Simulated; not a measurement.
# MgCl2, PBE: a self-consistent calculation at fixed positions

Program: an electronic-structure code (development build), plane waves with its own PAW datasets. The cell is a known structure type with other elements put in, at an estimated volume. It was generated, and needn't be a real material.

## Input

Lengths are in Å, energies in eV and positions fractional. Keys for the starting density, mixing and convergence are left out.

```yaml
crystal:
  lattice:
    - [3.615636, 0.0, 0.0]
    - [-1.807818, 3.131236, 0.0]
    - [0.0, 0.0, 5.940652]
  atoms:
    - { symbol: Mg, position: [0.0, 0.0, 0.0] }
    - { symbol: Cl, position: [0.33333, 0.66667, 0.25] }
    - { symbol: Cl, position: [0.66667, 0.33333, 0.75] }
kpoints:
  mp_grid: { grid: [6, 6, 3], shift: [0.0, 0.0, 0.0] }
magnetization:
  spin_polarized: false
scf:
  occupations: { method: gaussian, width: 0.0957 }
  lower_state_search: "off"
hamiltonian:
  pseudopotentials: { kind: paw }
  xc: pbe
basis:
  ecutwfc: 420
```

## Result

- Free energy: -4088.2971 eV per cell, -1362.7657 eV per atom (its zero depends on the PAW datasets)
- Energy extrapolated to zero smearing: -4088.2971 eV per cell
- Valence electrons: 24
- k-points at the start of the run: 17
- Spin: not polarised

Electrons near each atom are the smooth valence density's integral over a sphere (radii in Å: Mg 1.40, Cl 1.28). The spheres may overlap, only waves up to 11 Å⁻¹ are summed, and the values aren't ionic charges.

| Atom | Electrons |
|---|---|
| Mg 1 | 8.91 |
| Cl 2 | 6.25 |
| Cl 3 | 6.25 |

Long-wave Fourier components of the smooth valence density, as its integral over the cell times exp(-iG·r), in electrons:

| h k l | d, Å | Re | Im |
|---|---|---|---|
| 0 0 1 | 5.941 | 8.73 | 0.00 |
| 0 1 0 | 3.131 | 3.42 | 0.00 |
| 1 0 0 | 3.131 | 3.42 | 0.00 |
| 1 -1 0 | 3.131 | 3.42 | 0.00 |
| 0 0 2 | 2.970 | 0.09 | 0.00 |
| 0 1 1 | 2.770 | 12.2 | 0.00 |
| 0 1 -1 | 2.770 | 1.36 | 0.00 |
| 1 0 1 | 2.770 | 1.36 | 0.00 |
| 1 0 -1 | 2.770 | 12.2 | 0.00 |
| 1 -1 1 | 2.770 | 12.2 | 0.00 |
| 1 -1 -1 | 2.770 | 1.36 | 0.00 |
| 0 1 2 | 2.155 | 7.92 | 0.00 |
| 0 1 -2 | 2.155 | 7.67 | 0.00 |
| 1 0 2 | 2.155 | 7.67 | 0.00 |

This state isn't known to be the ground state.
